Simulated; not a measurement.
# Bi2B2O8, PBEsol with spin-orbit coupling: a self-consistent calculation at fixed positions

Program: an electronic-structure code (development build), plane waves with its own PAW datasets. The cell is a known structure type with other elements put in, at an estimated volume. It was generated, and needn't be a real material.

## Input

Lengths are in Å, energies in eV and positions fractional. Keys for the starting density, mixing and convergence are left out.

```yaml
crystal:
  lattice:
    - [4.583319, 0.0, 0.0]
    - [0.0, 6.655269, 0.0]
    - [-0.481611, 0.0, 4.404635]
  atoms:
    - { symbol: Bi, position: [0.14343, 0.25, 0.1675] }
    - { symbol: Bi, position: [0.85657, 0.75, 0.8325] }
    - { symbol: B, position: [0.3736, 0.75, 0.3042] }
    - { symbol: B, position: [0.6264, 0.25, 0.6958] }
    - { symbol: O, position: [0.678, 0.75, 0.23] }
    - { symbol: O, position: [0.322, 0.25, 0.77] }
    - { symbol: O, position: [0.599, 0.25, 0.368] }
    - { symbol: O, position: [0.401, 0.75, 0.632] }
    - { symbol: O, position: [0.208, 0.579, 0.174] }
    - { symbol: O, position: [0.792, 0.079, 0.826] }
    - { symbol: O, position: [0.792, 0.421, 0.826] }
    - { symbol: O, position: [0.208, 0.921, 0.174] }
kpoints:
  mp_grid: { grid: [4, 3, 4], shift: [0.0, 0.5, 0.0] }
magnetization:
  noncollinear: true
  spin_orbit: true
scf:
  occupations: { method: methfessel_paxton, width: 0.037 }
hamiltonian:
  pseudopotentials: { kind: paw_fr }
  xc: pbesol
basis:
  ecutwfc: 420
```

## Result

- Free energy: -29351.9050 eV per cell, -2445.9921 eV per atom (its zero depends on the PAW datasets)
- Energy extrapolated to zero smearing: -29351.9054 eV per cell
- Valence electrons: 84
- k-points at the start of the run: 20
- Spin: spinor wavefunctions, with every site's spin moment under 0.01 μB

Electrons near each atom are the smooth valence density's integral over a sphere (radii in Å: Bi 1.40, B 1.15, O 0.95). The spheres may overlap, only waves up to 11 Å⁻¹ are summed, and the values aren't ionic charges.

| Atom | Electrons |
|---|---|
| Bi 1 | 12.84 |
| Bi 2 | 12.84 |
| B 3 | 5.28 |
| B 4 | 5.28 |
| O 5 | 5.77 |
| O 6 | 5.77 |
| O 7 | 5.71 |
| O 8 | 5.71 |
| O 9 | 5.73 |
| O 10 | 5.73 |
| O 11 | 5.73 |
| O 12 | 5.73 |

Long-wave Fourier components of the smooth valence density, as its integral over the cell times exp(-iG·r), in electrons:

| h k l | d, Å | Re | Im |
|---|---|---|---|
| 1 0 0 | 4.556 | 2.90 | 0.00 |
| 0 0 1 | 4.405 | 13.1 | 0.00 |
| 1 1 0 | 3.760 | -6.60 | 0.00 |
| 1 -1 0 | 3.760 | 6.60 | 0.00 |
| 0 1 1 | 3.673 | -2.38 | 0.00 |
| 0 1 -1 | 3.673 | 2.38 | 0.00 |
| 1 0 -1 | 3.354 | 30.0 | 0.00 |
| 0 2 0 | 3.328 | -28.3 | 0.00 |
| 1 0 1 | 3.008 | -3.65 | 0.00 |
| 1 1 -1 | 2.995 | -0.84 | 0.00 |
| 1 -1 -1 | 2.995 | 0.84 | 0.00 |
| 1 1 1 | 2.741 | -12.3 | 0.00 |
| 1 -1 1 | 2.741 | 12.3 | 0.00 |
| 1 2 0 | 2.687 | 5.33 | 0.00 |

This state isn't known to be the ground state.
